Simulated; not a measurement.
# F8Au2Ca2, LDA: a self-consistent calculation at fixed positions

Program: an electronic-structure code (development build), plane waves with its own PAW datasets. The cell is a known structure type with other elements put in, then strained and with its atoms displaced. It was generated, and needn't be a real material.

## Input

Lengths are in Å, energies in eV and positions fractional. Keys for the starting density, mixing and convergence are left out.

```yaml
crystal:
  lattice:
    - [0.077814, 5.906547, -0.192596]
    - [5.586097, 0.077814, 0.068476]
    - [2.766693, 3.175737, -5.420909]
  atoms:
    - { symbol: F, position: [0.788518, 0.286304, 0.765988] }
    - { symbol: F, position: [0.302621, 0.458579, 0.739733] }
    - { symbol: F, position: [0.456012, 0.988627, 0.736827] }
    - { symbol: F, position: [0.978846, 0.789921, 0.733038] }
    - { symbol: F, position: [0.705708, 0.538928, 0.237111] }
    - { symbol: F, position: [0.178047, 0.686056, 0.256649] }
    - { symbol: F, position: [0.037313, 0.197775, 0.246387] }
    - { symbol: F, position: [0.534561, 0.037145, 0.263015] }
    - { symbol: Au, position: [0.508094, 0.004884, 0.996717] }
    - { symbol: Au, position: [0.002609, 0.492146, 0.011383] }
    - { symbol: Ca, position: [0.244951, 0.248843, 0.489766] }
    - { symbol: Ca, position: [0.746602, 0.729865, 0.503521] }
kpoints:
  mp_grid: { grid: [4, 4, 4], shift: [0.0, 0.0, 0.0] }
magnetization:
  spin_polarized: false
scf:
  occupations: { method: methfessel_paxton, width: 0.032 }
  lower_state_search: "off"
hamiltonian:
  pseudopotentials: { kind: paw }
  xc: lda
basis:
  ecutwfc: 420
```

## Result

- Free energy: -35627.4916 eV per cell, -2968.9576 eV per atom (its zero depends on the PAW datasets)
- Energy extrapolated to zero smearing: -35627.4915 eV per cell
- Valence electrons: 114
- k-points at the start of the run: 36
- Spin: not polarised

Electrons near each atom are the smooth valence density's integral over a sphere (radii in Å: F 0.96, Au 1.40, Ca 1.40). The spheres may overlap, only waves up to 11 Å⁻¹ are summed, and the values aren't ionic charges.

| Atom | Electrons |
|---|---|
| F 1 | 6.80 |
| F 2 | 6.74 |
| F 3 | 6.69 |
| F 4 | 6.67 |
| F 5 | 6.83 |
| F 6 | 6.68 |
| F 7 | 6.74 |
| F 8 | 6.71 |
| Au 9 | 18.40 |
| Au 10 | 18.73 |
| Ca 11 | 8.33 |
| Ca 12 | 8.32 |

Long-wave Fourier components of the smooth valence density, as its integral over the cell times exp(-iG·r), in electrons:

| h k l | d, Å | Re | Im |
|---|---|---|---|
| 0 0 1 | 5.349 | 15.1 | -1.17 |
| 1 0 1 | 5.316 | 0.70 | -0.68 |
| 1 0 0 | 5.022 | 0.71 | 0.00 |
| 0 1 0 | 5.003 | -0.81 | -2.58 |
| 0 1 1 | 4.898 | 0.08 | -0.39 |
| 1 1 1 | 4.112 | -26.0 | 2.30 |
| 1 -1 0 | 3.997 | -27.1 | -1.65 |
| 1 -1 1 | 3.305 | -35.3 | 1.64 |
| 1 1 2 | 3.305 | -36.9 | -0.84 |
| 1 1 0 | 3.217 | -36.2 | 1.76 |
| 1 0 2 | 3.146 | -0.56 | -1.64 |
| 1 -1 -1 | 3.108 | -36.1 | 1.63 |
| 0 1 -1 | 3.041 | -0.78 | -3.77 |
| 0 1 2 | 2.971 | 2.25 | 3.08 |

This state isn't known to be the ground state.
